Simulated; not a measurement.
# Pd6Bi2, LDA with spin-orbit coupling: a self-consistent calculation at fixed positions

Program: an electronic-structure code (development build), plane waves with its own PAW datasets. The cell is a known structure type with other elements put in, at an estimated volume. It was generated, and needn't be a real material.

## Input

Lengths are in Å, energies in eV and positions fractional. Keys for the starting density, mixing and convergence are left out.

```yaml
crystal:
  lattice:
    - [5.65808816, 0.0, 0.0]
    - [0.0, 4.5793465, 0.0]
    - [0.0, 0.0, 4.9865279]
  atoms:
    - { symbol: Pd, position: [0.0, 0.5, 0.67], spin: 1, spin_axis: [0.0, 0.0, 1.0] }
    - { symbol: Pd, position: [0.5, 0.0, 0.33], spin: 1, spin_axis: [0.0, 0.0, 1.0] }
    - { symbol: Bi, position: [0.0, 0.0, 0.33] }
    - { symbol: Bi, position: [0.5, 0.5, 0.67] }
    - { symbol: Pd, position: [0.25, 0.0, 0.833], spin: 1, spin_axis: [0.0, 0.0, 1.0] }
    - { symbol: Pd, position: [0.75, 0.0, 0.833], spin: 1, spin_axis: [0.0, 0.0, 1.0] }
    - { symbol: Pd, position: [0.75, 0.5, 0.167], spin: 1, spin_axis: [0.0, 0.0, 1.0] }
    - { symbol: Pd, position: [0.25, 0.5, 0.167], spin: 1, spin_axis: [0.0, 0.0, 1.0] }
kpoints:
  mp_grid: { grid: [3, 4, 4], shift: [0.5, 0.0, 0.5] }
magnetization:
  noncollinear: true
  spin_orbit: true
scf:
  occupations: { method: cold, width: 0.181 }
hamiltonian:
  pseudopotentials: { kind: paw_fr }
  xc: lda
basis:
  ecutwfc: 420
```

## Result

- Free energy: -65332.5086 eV per cell, -8166.5636 eV per atom (its zero depends on the PAW datasets)
- Energy extrapolated to zero smearing: -65332.5048 eV per cell
- Valence electrons: 138
- k-points at the start of the run: 12
- Spin: spinor wavefunctions, with every site's spin moment under 0.01 μB

Electrons near each atom are the smooth valence density's integral over a sphere (radii in Å: Pd 1.40, Bi 1.40). The spheres may overlap, only waves up to 11 Å⁻¹ are summed, and the values aren't ionic charges.

| Atom | Electrons |
|---|---|
| Pd 1 | 17.43 |
| Pd 2 | 17.43 |
| Bi 3 | 13.07 |
| Bi 4 | 13.07 |
| Pd 5 | 17.43 |
| Pd 6 | 17.43 |
| Pd 7 | 17.43 |
| Pd 8 | 17.43 |

Long-wave Fourier components of the smooth valence density, as the integral over the cell of the density times exp(-iG·r), in electrons:

| h k l | d, Å | Re | Im |
|---|---|---|---|
| 0 0 1 | 4.987 | 4.61 | 0.00 |
| 1 0 1 | 3.741 | 0.00 | 6.74 |
| 1 0 -1 | 3.741 | 0.00 | -6.74 |
| 1 1 0 | 3.560 | -7.71 | 0.00 |
| 1 -1 0 | 3.560 | -7.71 | 0.00 |
| 0 1 1 | 3.373 | 0.00 | 6.25 |
| 0 1 -1 | 3.373 | 0.00 | -6.25 |
| 1 1 1 | 2.897 | 3.61 | 0.00 |
| 1 1 -1 | 2.897 | 3.61 | 0.00 |
| 1 -1 1 | 2.897 | 3.61 | 0.00 |
| 1 -1 -1 | 2.897 | 3.61 | 0.00 |
| 2 0 0 | 2.829 | -7.39 | 0.00 |
| 0 0 2 | 2.493 | -37.0 | 0.00 |
| 2 0 1 | 2.461 | -34.5 | 0.00 |

This state isn't known to be the ground state.
